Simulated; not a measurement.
# KLuSe2, a composed functional: a self-consistent calculation at fixed positions

Program: an electronic-structure code (development build), plane waves with its own PAW datasets. The cell is a known structure type with other elements put in, at an estimated volume. It was generated, and needn't be a real material.

## Input

Lengths are in Å, energies in eV and positions fractional. Keys for the starting density, mixing and convergence are left out.

```yaml
crystal:
  lattice:
    - [4.114058, 0.0, 0.0]
    - [-2.057029, 3.562884, 0.0]
    - [-2.057029, 1.187628, 7.406177]
  atoms:
    - { symbol: K, position: [0.0, 0.0, 0.0] }
    - { symbol: Lu, position: [0.5, 0.5, 0.5] }
    - { symbol: Se, position: [0.23463, 0.76537, 0.70389] }
    - { symbol: Se, position: [0.76537, 0.23463, 0.29611] }
kpoints:
  mp_grid: { grid: [3, 3, 2], shift: [0, 0, 0] }
magnetization:
  spin_polarized: false
scf:
  occupations: { method: fermi_dirac }
hamiltonian:
  pseudopotentials: { kind: paw }
  xc:
    exchange: pbe
    correlation: pbe
    exx: [{ coeff: 0.206, omega: 1.091 }, { coeff: 0.087 }]
basis:
  ecutwfc: 420
```

## Result

The hybrid ran on the mesh above. Its free energy and density were then corrected to a 5×5×3 mesh, by adding the change that a PBE run showed between the two meshes.

- Free energy: -27216.9786 eV per cell, -6804.2446 eV per atom (its zero depends on the PAW datasets)
- Valence electrons: 66
- k-points at the start of the run: 8
- Spin: not polarised

Electrons near each atom are the smooth valence density's integral over a sphere (radii in Å: K 1.40, Lu 1.40, Se 1.40). The spheres may overlap, only waves up to 11 Å⁻¹ are summed, and the values aren't ionic charges.

| Atom | Electrons |
|---|---|
| K 1 | 7.91 |
| Lu 2 | 22.78 |
| Se 3 | 15.16 |
| Se 4 | 15.16 |

Long-wave Fourier components of the smooth valence density, as its integral over the cell times exp(-iG·r), in electrons:

| h k l | d, Å | Re | Im |
|---|---|---|---|
| 0 0 1 | 7.406 | -23.7 | 0.00 |
| 0 0 2 | 3.703 | 4.26 | 0.00 |
| 0 1 0 | 3.518 | -10.5 | 0.00 |
| 1 0 0 | 3.518 | -10.5 | 0.00 |
| 1 -1 -1 | 3.518 | -10.5 | 0.00 |
| 0 1 1 | 3.393 | 0.70 | 0.00 |
| 1 0 -1 | 3.393 | 0.70 | 0.00 |
| 1 -1 0 | 3.393 | 0.70 | 0.00 |
| 0 1 -1 | 2.999 | 42.5 | 0.00 |
| 1 0 1 | 2.999 | 42.5 | 0.00 |
| 1 -1 -2 | 2.999 | 42.5 | 0.00 |
| 0 1 2 | 2.780 | -2.05 | 0.00 |
| 1 0 -2 | 2.780 | -2.05 | 0.00 |
| 1 -1 1 | 2.780 | -2.06 | 0.00 |

This state isn't known to be the ground state.
